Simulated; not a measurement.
# Pt4Si4Rb2, r2SCAN: a self-consistent calculation at fixed positions

Program: an electronic-structure code (development build), plane waves with its own PAW datasets. The cell is a known structure type with other elements put in, then strained and with its atoms displaced. It was generated, and needn't be a real material.

## Input

Lengths are in Å, energies in eV and positions fractional. Keys for the starting density, mixing and convergence are left out.

```yaml
crystal:
  lattice:
    - [4.383339, -0.011168, 0.035993]
    - [-0.011168, 4.454097, -0.015225]
    - [0.084436, -0.035718, 10.405316]
  atoms:
    - { symbol: Pt, position: [0.01841, 0.028274, 0.005196] }
    - { symbol: Pt, position: [0.521526, 0.568737, 0.011284] }
    - { symbol: Si, position: [0.988161, 0.909537, 0.500732] }
    - { symbol: Si, position: [0.447248, 0.525038, 0.485539] }
    - { symbol: Pt, position: [0.987257, 0.490415, 0.389975] }
    - { symbol: Pt, position: [0.516568, 0.022091, 0.622419] }
    - { symbol: Si, position: [0.01038, 0.54416, 0.150955] }
    - { symbol: Si, position: [0.511008, 0.9814, 0.872015] }
    - { symbol: Rb, position: [0.027987, 0.499404, 0.740803] }
    - { symbol: Rb, position: [0.55273, 0.942324, 0.264232] }
kpoints:
  mp_grid: { grid: [4, 4, 2], shift: [0.0, 0.0, 0.5] }
magnetization:
  spin_polarized: false
scf:
  occupations: { method: fermi_dirac, width: 0.0174 }
  lower_state_search: "off"
hamiltonian:
  pseudopotentials: { kind: paw }
  xc: r2scan
basis:
  ecutwfc: 500
```

## Result

- Free energy: -59261.1354 eV per cell, -5926.1135 eV per atom (its zero depends on the PAW datasets)
- Energy extrapolated to zero smearing: -59261.1326 eV per cell
- Valence electrons: 106
- k-points at the start of the run: 16
- Spin: not polarised

Electrons near each atom are the smooth valence density's integral over a sphere (radii in Å: Pt 1.40, Si 1.40, Rb 1.40). The spheres may overlap, only waves up to 11 Å⁻¹ are summed, and the values aren't ionic charges.

| Atom | Electrons |
|---|---|
| Pt 1 | 16.90 |
| Pt 2 | 16.97 |
| Si 3 | 3.64 |
| Si 4 | 3.52 |
| Pt 5 | 17.39 |
| Pt 6 | 17.04 |
| Si 7 | 3.24 |
| Si 8 | 3.33 |
| Rb 9 | 7.57 |
| Rb 10 | 7.63 |

Long-wave Fourier components of the smooth valence density, as its integral over the cell times exp(-iG·r), in electrons:

| h k l | d, Å | Re | Im |
|---|---|---|---|
| 0 0 1 | 10.404 | 4.95 | -1.40 |
| 0 0 2 | 5.202 | 24.2 | -2.38 |
| 0 1 0 | 4.454 | 0.34 | 5.16 |
| 1 0 0 | 4.383 | 0.40 | 3.24 |
| 0 1 -1 | 4.105 | -1.24 | -6.36 |
| 0 1 1 | 4.085 | 5.70 | 14.7 |
| 1 0 1 | 4.063 | 1.53 | -10.5 |
| 1 0 -1 | 4.016 | -3.13 | 8.04 |
| 0 0 3 | 3.468 | 35.2 | -5.38 |
| 0 1 -2 | 3.395 | 0.24 | 21.2 |
| 1 0 2 | 3.379 | 1.48 | 19.8 |
| 0 1 2 | 3.372 | -0.87 | -17.3 |
| 1 0 -2 | 3.325 | 1.43 | -20.8 |
| 1 -1 0 | 3.132 | -8.47 | 6.95 |

This state isn't known to be the ground state.
